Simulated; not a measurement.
# Yb5Sm, PBE: a self-consistent calculation at fixed positions

Program: an electronic-structure code (development build), plane waves with its own PAW datasets. The cell is a known structure type with other elements put in, at an estimated volume. It was generated, and needn't be a real material.

## Input

Lengths are in Å, energies in eV and positions fractional. Keys for the starting density, mixing and convergence are left out.

```yaml
crystal:
  lattice:
    - [6.024712, 0.0, 0.0]
    - [-3.012356, 5.217556, 0.0]
    - [0.0, 0.0, 4.799976]
  atoms:
    - { symbol: Yb, position: [0.5, 0.0, 0.5] }
    - { symbol: Yb, position: [0.5, 0.5, 0.5] }
    - { symbol: Yb, position: [0.0, 0.5, 0.5] }
    - { symbol: Sm, position: [0.0, 0.0, 0.0] }
    - { symbol: Yb, position: [0.3333, 0.6667, 0.0] }
    - { symbol: Yb, position: [0.6666, 0.3333, 0.0] }
kpoints:
  mp_grid: { grid: [4, 4, 4], shift: [0.0, 0.0, 0.5] }
magnetization:
  spin_polarized: false
scf:
  occupations: { method: fermi_dirac }
  lower_state_search: "off"
hamiltonian:
  pseudopotentials: { kind: paw }
  xc: pbe
basis:
  ecutwfc: 420
```

## Result

- Free energy: -77210.8642 eV per cell, -12868.4774 eV per atom (its zero depends on the PAW datasets)
- Energy extrapolated to zero smearing: -77210.3220 eV per cell
- Valence electrons: 136
- k-points at the start of the run: 14
- Spin: not polarised

Electrons near each atom are the smooth valence density's integral over a sphere (radii in Å: Yb 1.40, Sm 1.40). The spheres may overlap, only waves up to 11 Å⁻¹ are summed, and the values aren't ionic charges.

| Atom | Electrons |
|---|---|
| Yb 1 | 22.41 |
| Yb 2 | 22.40 |
| Yb 3 | 22.40 |
| Sm 4 | 13.68 |
| Yb 5 | 22.40 |
| Yb 6 | 22.40 |

Long-wave Fourier components of the smooth valence density, as its integral over the cell times exp(-iG·r), in electrons:

| h k l | d, Å | Re | Im |
|---|---|---|---|
| 0 1 0 | 5.218 | -28.8 | 0.00 |
| 1 0 0 | 5.218 | -28.9 | -0.01 |
| 1 -1 0 | 5.218 | -28.9 | -0.01 |
| 0 0 1 | 4.800 | -8.12 | 0.00 |
| 0 1 1 | 3.533 | 9.99 | 0.00 |
| 0 1 -1 | 3.533 | 9.99 | 0.00 |
| 1 0 1 | 3.533 | 9.98 | -0.01 |
| 1 0 -1 | 3.533 | 9.98 | -0.01 |
| 1 -1 1 | 3.533 | 9.98 | -0.01 |
| 1 -1 -1 | 3.533 | 9.98 | -0.01 |
| 1 1 0 | 3.012 | 25.2 | 0.01 |
| 1 -2 0 | 3.012 | 25.2 | 0.01 |
| 2 -1 0 | 3.012 | 25.2 | 0.02 |
| 0 2 0 | 2.609 | 37.4 | 0.00 |

This state isn't known to be the ground state.
